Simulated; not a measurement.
# Na6I6, revPBE: a self-consistent calculation at fixed positions

Program: an electronic-structure code (development build), plane waves with its own PAW datasets. The cell is a slab in vacuum. It was generated, and needn't be a real material.

## Input

Lengths are in Å, energies in eV and positions fractional. Keys for the starting density, mixing and convergence are left out.

```yaml
crystal:
  lattice:
    - [9.031415, 0.0, 0.0]
    - [4.645389, 11.119482, 0.0]
    - [0.0, 0.0, 22.20368339]
  atoms:
    - { symbol: Na, position: [0.70655, 0.62661, 0.42426334] }
    - { symbol: Na, position: [0.144159, 0.372706, 0.54982161] }
    - { symbol: Na, position: [0.112218, 0.789823, 0.50829299] }
    - { symbol: Na, position: [0.741416, 0.210097, 0.4662948] }
    - { symbol: Na, position: [0.516327, 0.955195, 0.59208895] }
    - { symbol: Na, position: [0.335426, 0.048995, 0.38281937] }
    - { symbol: I, position: [0.028884, 0.992332, 0.40817007] }
    - { symbol: I, position: [0.864605, 0.897708, 0.61718063] }
    - { symbol: I, position: [0.427086, 0.155025, 0.49046545] }
    - { symbol: I, position: [0.474237, 0.734036, 0.53608558] }
    - { symbol: I, position: [0.838703, 0.316184, 0.57647827] }
    - { symbol: I, position: [0.062657, 0.573611, 0.4517506] }
kpoints:
  mp_grid: { grid: [2, 2, 1], shift: [0.5, 0.5, 0.0] }
magnetization:
  spin_polarized: false
scf:
  occupations: { method: fermi_dirac }
  lower_state_search: "off"
hamiltonian:
  pseudopotentials: { kind: paw }
  xc: revpbe
efield:
  axis: 3
  dipole_correction: true
basis:
  ecutwfc: 420
```

## Result

- Free energy: -54059.2066 eV per cell, -4504.9339 eV per atom (its zero depends on the PAW datasets)
- Energy extrapolated to zero smearing: -54059.2050 eV per cell
- Valence electrons: 156
- k-points at the start of the run: 2
- Spin: not polarised

Electrons near each atom are the smooth valence density's integral over a sphere (radii in Å: Na 1.40, I 1.40). The spheres may overlap, only waves up to 11 Å⁻¹ are summed, and the values aren't ionic charges.

| Atom | Electrons |
|---|---|
| Na 1 | 8.12 |
| Na 2 | 8.14 |
| Na 3 | 8.17 |
| Na 4 | 8.15 |
| Na 5 | 8.17 |
| Na 6 | 8.14 |
| I 7 | 15.12 |
| I 8 | 15.11 |
| I 9 | 15.14 |
| I 10 | 15.11 |
| I 11 | 15.10 |
| I 12 | 15.13 |

Long-wave Fourier components of the smooth valence density, as its integral over the cell times exp(-iG·r), in electrons:

| h k l | d, Å | Re | Im |
|---|---|---|---|
| 0 0 1 | 22.204 | -139 | 4.13 |
| 0 1 0 | 11.120 | 24.5 | 5.61 |
| 0 0 2 | 11.102 | 94.9 | -5.60 |
| 0 1 1 | 9.942 | -19.3 | -4.00 |
| 0 1 -1 | 9.942 | -15.1 | -3.77 |
| 1 1 0 | 8.402 | -5.89 | -0.73 |
| 1 0 0 | 8.333 | 16.2 | 5.20 |
| 1 1 1 | 7.858 | 1.71 | -0.05 |
| 1 1 -1 | 7.858 | 10.2 | 2.00 |
| 0 1 2 | 7.856 | 1.49 | 0.51 |
| 0 1 -2 | 7.856 | -2.17 | -0.76 |
| 1 0 1 | 7.802 | -27.0 | -5.66 |
| 1 0 -1 | 7.802 | 3.48 | 1.16 |
| 0 0 3 | 7.401 | -42.2 | 3.71 |

This state isn't known to be the ground state.
